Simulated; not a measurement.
# LuPb3, PBE: a self-consistent calculation at fixed positions

Program: an electronic-structure code (development build), plane waves with its own PAW datasets. The cell is a known structure type with other elements put in, then strained and with its atoms displaced. It was generated, and needn't be a real material.

## Input

Lengths are in Å, energies in eV and positions fractional. Keys for the starting density, mixing and convergence are left out.

```yaml
crystal:
  lattice:
    - [4.930518, 0.039036, 0.041748]
    - [0.039036, 4.80934, -0.054947]
    - [0.041748, -0.054947, 4.795062]
  atoms:
    - { symbol: Lu, position: [0.935557, 0.014164, 0.056363] }
    - { symbol: Pb, position: [0.047308, 0.471206, 0.444485] }
    - { symbol: Pb, position: [0.626922, 0.938168, 0.53866] }
    - { symbol: Pb, position: [0.499522, 0.569616, 0.979985] }
kpoints:
  mp_grid: { grid: [4, 4, 4], shift: [0.0, 0.0, 0.5] }
magnetization:
  spin_polarized: false
scf:
  occupations: { method: fermi_dirac }
  lower_state_search: "off"
hamiltonian:
  pseudopotentials: { kind: paw }
  xc: pbe
basis:
  ecutwfc: 420
```

## Result

- Free energy: -50450.7753 eV per cell, -12612.6938 eV per atom (its zero depends on the PAW datasets)
- Energy extrapolated to zero smearing: -50450.7376 eV per cell
- Valence electrons: 67
- k-points at the start of the run: 32
- Spin: not polarised

Electrons near each atom are the smooth valence density's integral over a sphere (radii in Å: Lu 1.40, Pb 1.40). The spheres may overlap, only waves up to 11 Å⁻¹ are summed, and the values aren't ionic charges.

| Atom | Electrons |
|---|---|
| Lu 1 | 22.93 |
| Pb 2 | 12.11 |
| Pb 3 | 12.23 |
| Pb 4 | 12.12 |

Long-wave Fourier components of the smooth valence density, as its integral over the cell times exp(-iG·r), in electrons:

| h k l | d, Å | Re | Im |
|---|---|---|---|
| 1 0 0 | 4.929 | 11.4 | 12.9 |
| 0 1 0 | 4.808 | 10.6 | 4.76 |
| 0 0 1 | 4.794 | 9.88 | -7.06 |
| 1 1 0 | 3.470 | 8.91 | 6.66 |
| 1 0 1 | 3.467 | 5.71 | -7.97 |
| 0 1 -1 | 3.434 | 12.0 | 2.98 |
| 1 -1 0 | 3.414 | 13.1 | 24.1 |
| 1 0 -1 | 3.407 | 5.25 | 14.4 |
| 0 1 1 | 3.356 | 7.34 | -2.25 |
| 1 -1 1 | 2.819 | 30.2 | -1.76 |
| 1 1 -1 | 2.817 | 31.9 | 2.30 |
| 1 1 1 | 2.805 | 35.2 | -5.32 |
| 1 -1 -1 | 2.744 | 25.7 | 3.85 |
| 2 0 0 | 2.465 | 21.0 | 1.81 |

This state isn't known to be the ground state.
